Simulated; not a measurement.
# Re2Li4Br6, r2SCAN: a self-consistent calculation at fixed positions

Program: an electronic-structure code (development build), plane waves with its own PAW datasets. The cell is a known structure type with other elements put in, at an estimated volume. It was generated, and needn't be a real material.

## Input

Lengths are in Å, energies in eV and positions fractional. Keys for the starting density, mixing and convergence are left out.

```yaml
crystal:
  lattice:
    - [6.526372, 0.0, 0.0]
    - [-3.263186, 5.652005, 0.0]
    - [-3.263186, 1.883997, 6.471534]
  atoms:
    - { symbol: Re, position: [0.0, 0.0, 0.0] }
    - { symbol: Re, position: [0.5, 0.5, 0.5] }
    - { symbol: Li, position: [0.312, 0.688, 0.936] }
    - { symbol: Li, position: [0.812, 0.188, 0.436] }
    - { symbol: Li, position: [0.169, 0.831, 0.507] }
    - { symbol: Li, position: [0.669, 0.331, 0.007] }
    - { symbol: Br, position: [0.8971, 0.7369, 0.7653] }
    - { symbol: Br, position: [0.2631, 0.3949, 0.7653] }
    - { symbol: Br, position: [0.6051, 0.1029, 0.7653] }
    - { symbol: Br, position: [0.7631, 0.6029, 0.2653] }
    - { symbol: Br, position: [0.1051, 0.2369, 0.2653] }
    - { symbol: Br, position: [0.3971, 0.8949, 0.2653] }
kpoints:
  mp_grid: { grid: [4, 4, 3], shift: [0.5, 0.5, 0.5] }
magnetization:
  spin_polarized: false
scf:
  occupations: { method: fermi_dirac }
  lower_state_search: "off"
hamiltonian:
  pseudopotentials: { kind: paw }
  xc: r2scan
basis:
  ecutwfc: 500
```

## Result

- Free energy: -39344.0049 eV per cell, -3278.6671 eV per atom (its zero depends on the PAW datasets)
- Energy extrapolated to zero smearing: -39344.0012 eV per cell
- Valence electrons: 84
- k-points at the start of the run: 16
- Spin: not polarised

Electrons near each atom are the smooth valence density's integral over a sphere (radii in Å: Re 1.40, Li 1.40, Br 1.40). The spheres may overlap, only waves up to 11 Å⁻¹ are summed, and the values aren't ionic charges.

| Atom | Electrons |
|---|---|
| Re 1 | 13.54 |
| Re 2 | 13.54 |
| Li 3 | 2.60 |
| Li 4 | 2.60 |
| Li 5 | 2.62 |
| Li 6 | 2.62 |
| Br 7 | 6.23 |
| Br 8 | 6.23 |
| Br 9 | 6.23 |
| Br 10 | 6.23 |
| Br 11 | 6.23 |
| Br 12 | 6.23 |

Long-wave Fourier components of the smooth valence density, as its integral over the cell times exp(-iG·r), in electrons:

| h k l | d, Å | Re | Im |
|---|---|---|---|
| 0 1 1 | 4.884 | 20.1 | -1.66 |
| 1 0 -1 | 4.884 | 20.1 | 1.66 |
| 1 -1 0 | 4.884 | 20.1 | -1.66 |
| 0 1 -1 | 3.682 | 16.5 | 0.83 |
| 1 0 1 | 3.682 | 16.5 | -0.83 |
| 1 -1 -2 | 3.682 | 16.5 | 0.83 |
| 2 -1 -1 | 3.263 | 15.8 | 0.00 |
| 1 1 0 | 3.263 | 15.8 | 0.00 |
| 1 -2 -1 | 3.263 | 15.8 | 0.00 |
| 0 0 2 | 3.236 | 5.17 | 6.32 |
| 2 -1 -2 | 2.914 | -13.6 | -1.33 |
| 1 1 1 | 2.914 | -13.6 | 1.33 |
| 1 1 -1 | 2.914 | 13.6 | 1.33 |
| 1 -2 0 | 2.914 | -13.6 | 1.33 |

This state isn't known to be the ground state.
